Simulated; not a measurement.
# Ca2H2Br2, a composed functional: a self-consistent calculation at fixed positions

Program: an electronic-structure code (development build), plane waves with its own PAW datasets. The cell is a crystal's, with a point defect. It was generated, and needn't be a real material.

## Input

Lengths are in Å, energies in eV and positions fractional. Keys for the starting density, mixing and convergence are left out.

```yaml
crystal:
  lattice:
    - [3.873661, -0.0143, -0.014404]
    - [-0.0143, 3.846243, 0.02475]
    - [-0.029535, 0.050751, 8.095131]
  atoms:
    - { symbol: Ca, position: [0.018797, 0.520147, 0.128226] }
    - { symbol: Ca, position: [0.522006, 0.960139, 0.879345] }
    - { symbol: H, position: [0.003615, 0.014956, 0.98808] }
    - { symbol: Br, position: [0.507828, 0.490877, 0.978149] }
    - { symbol: Br, position: [0.999676, 0.484992, 0.668298] }
    - { symbol: H, position: [0.500751, 0.025575, 0.324946] }
kpoints:
  mp_grid: { grid: [5, 5, 3], shift: [0.5, 0.5, 0.5] }
magnetization:
  spin_polarized: false
scf:
  occupations: { method: fermi_dirac }
  lower_state_search: "off"
hamiltonian:
  pseudopotentials: { kind: paw }
  xc: { exchange: r2scan, correlation: pbe }
basis:
  ecutwfc: 500
```

## Result

- Free energy: -9257.7054 eV per cell, -1542.9509 eV per atom (its zero depends on the PAW datasets)
- Energy extrapolated to zero smearing: -9257.7054 eV per cell
- Valence electrons: 36
- k-points at the start of the run: 38
- Spin: not polarised

Electrons near each atom are the smooth valence density's integral over a sphere (radii in Å: Ca 1.40, H 0.66, Br 1.40). The spheres may overlap, only waves up to 11 Å⁻¹ are summed, and the values aren't ionic charges.

| Atom | Electrons |
|---|---|
| Ca 1 | 8.90 |
| Ca 2 | 9.58 |
| H 3 | 0.72 |
| Br 4 | 7.30 |
| Br 5 | 6.13 |
| H 6 | 0.53 |

Long-wave Fourier components of the smooth valence density, as the integral over the cell of the density times exp(-iG·r), in electrons:

| h k l | d, Å | Re | Im |
|---|---|---|---|
| 0 0 1 | 8.095 | 16.2 | 5.21 |
| 0 0 2 | 4.047 | 2.52 | -1.66 |
| 1 0 0 | 3.873 | -0.07 | 0.35 |
| 0 1 0 | 3.846 | -6.53 | 1.68 |
| 1 0 -1 | 3.504 | -3.32 | 5.43 |
| 0 1 1 | 3.491 | -1.55 | 5.86 |
| 1 0 1 | 3.484 | -5.62 | -4.86 |
| 0 1 -1 | 3.457 | -0.93 | -2.55 |
| 1 0 -2 | 2.809 | -1.76 | 14.1 |
| 0 1 2 | 2.806 | -1.13 | 12.7 |
| 1 0 2 | 2.788 | -4.51 | -13.6 |
| 0 1 -2 | 2.771 | 0.33 | -12.3 |
| 1 -1 0 | 2.739 | -9.81 | 1.83 |
| 1 1 0 | 2.719 | -9.92 | 0.49 |

This state isn't known to be the ground state.
